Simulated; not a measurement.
# Pr6Zn10, PBE: a self-consistent calculation at fixed positions

Program: an electronic-structure code (development build), plane waves with its own PAW datasets. The cell is a known structure type with other elements put in, then strained and with its atoms displaced. It was generated, and needn't be a real material.

## Input

Lengths are in Å, energies in eV and positions fractional. Keys for the starting density, mixing and convergence are left out.

```yaml
crystal:
  lattice:
    - [4.389738, -0.09411, 0.081468]
    - [2.369018, -8.186444, 0.017088]
    - [-0.165184, -0.025909, -8.779094]
  atoms:
    - { symbol: Pr, position: [0.780677, 0.411445, 0.74579] }
    - { symbol: Pr, position: [0.207146, 0.58845, 0.24542] }
    - { symbol: Pr, position: [0.005513, 0.999604, 0.007181] }
    - { symbol: Pr, position: [0.013986, 0.003879, 0.503191] }
    - { symbol: Pr, position: [0.436716, 0.112431, 0.751691] }
    - { symbol: Pr, position: [0.546156, 0.895399, 0.25871] }
    - { symbol: Zn, position: [0.201874, 0.631222, 0.887244] }
    - { symbol: Zn, position: [0.809511, 0.374433, 0.386481] }
    - { symbol: Zn, position: [0.813268, 0.369087, 0.09837] }
    - { symbol: Zn, position: [0.178997, 0.626268, 0.600815] }
    - { symbol: Zn, position: [0.344992, 0.312735, 0.989101] }
    - { symbol: Zn, position: [0.660838, 0.690714, 0.481172] }
    - { symbol: Zn, position: [0.654009, 0.689056, 0.016792] }
    - { symbol: Zn, position: [0.355453, 0.314479, 0.511138] }
    - { symbol: Zn, position: [0.589865, 0.781889, 0.742941] }
    - { symbol: Zn, position: [0.397153, 0.202591, 0.249599] }
kpoints:
  mp_grid: { grid: [4, 3, 2], shift: [0.5, 0.5, 0.5] }
magnetization:
  spin_polarized: false
scf:
  occupations: { method: fermi_dirac }
  lower_state_search: "off"
hamiltonian:
  pseudopotentials: { kind: paw }
  xc: pbe
basis:
  ecutwfc: 420
```

## Result

- Free energy: -74795.5549 eV per cell, -4674.7222 eV per atom (its zero depends on the PAW datasets)
- Energy extrapolated to zero smearing: -74794.4659 eV per cell
- Valence electrons: 198
- k-points at the start of the run: 12
- Spin: not polarised

Electrons near each atom are the smooth valence density's integral over a sphere (radii in Å: Pr 1.40, Zn 1.40). The spheres may overlap, only waves up to 11 Å⁻¹ are summed, and the values aren't ionic charges.

| Atom | Electrons |
|---|---|
| Pr 1 | 10.56 |
| Pr 2 | 10.56 |
| Pr 3 | 10.51 |
| Pr 4 | 10.53 |
| Pr 5 | 10.80 |
| Pr 6 | 10.86 |
| Zn 7 | 11.42 |
| Zn 8 | 11.41 |
| Zn 9 | 11.46 |
| Zn 10 | 11.45 |
| Zn 11 | 11.61 |
| Zn 12 | 11.64 |
| Zn 13 | 11.55 |
| Zn 14 | 11.59 |
| Zn 15 | 11.43 |
| Zn 16 | 11.50 |

Long-wave Fourier components of the smooth valence density, as its integral over the cell times exp(-iG·r), in electrons:

| h k l | d, Å | Re | Im |
|---|---|---|---|
| 0 0 1 | 8.774 | -0.82 | -1.16 |
| 0 1 0 | 8.134 | -21.8 | -0.18 |
| 0 1 1 | 5.986 | -13.0 | -2.55 |
| 0 1 -1 | 5.944 | 12.7 | 0.07 |
| 0 0 2 | 4.387 | 11.6 | -0.88 |
| 1 1 0 | 4.280 | -14.0 | -2.27 |
| 1 0 0 | 4.188 | -19.5 | -1.86 |
| 0 2 0 | 4.067 | -20.4 | -1.56 |
| 1 1 -1 | 3.901 | 4.24 | -2.73 |
| 0 1 2 | 3.873 | -9.04 | -0.59 |
| 0 1 -2 | 3.850 | -8.66 | -0.06 |
| 1 0 -1 | 3.836 | -4.33 | 0.17 |
| 1 1 1 | 3.795 | -1.01 | 1.48 |
| 1 0 1 | 3.726 | 4.60 | -1.12 |

This state isn't known to be the ground state.
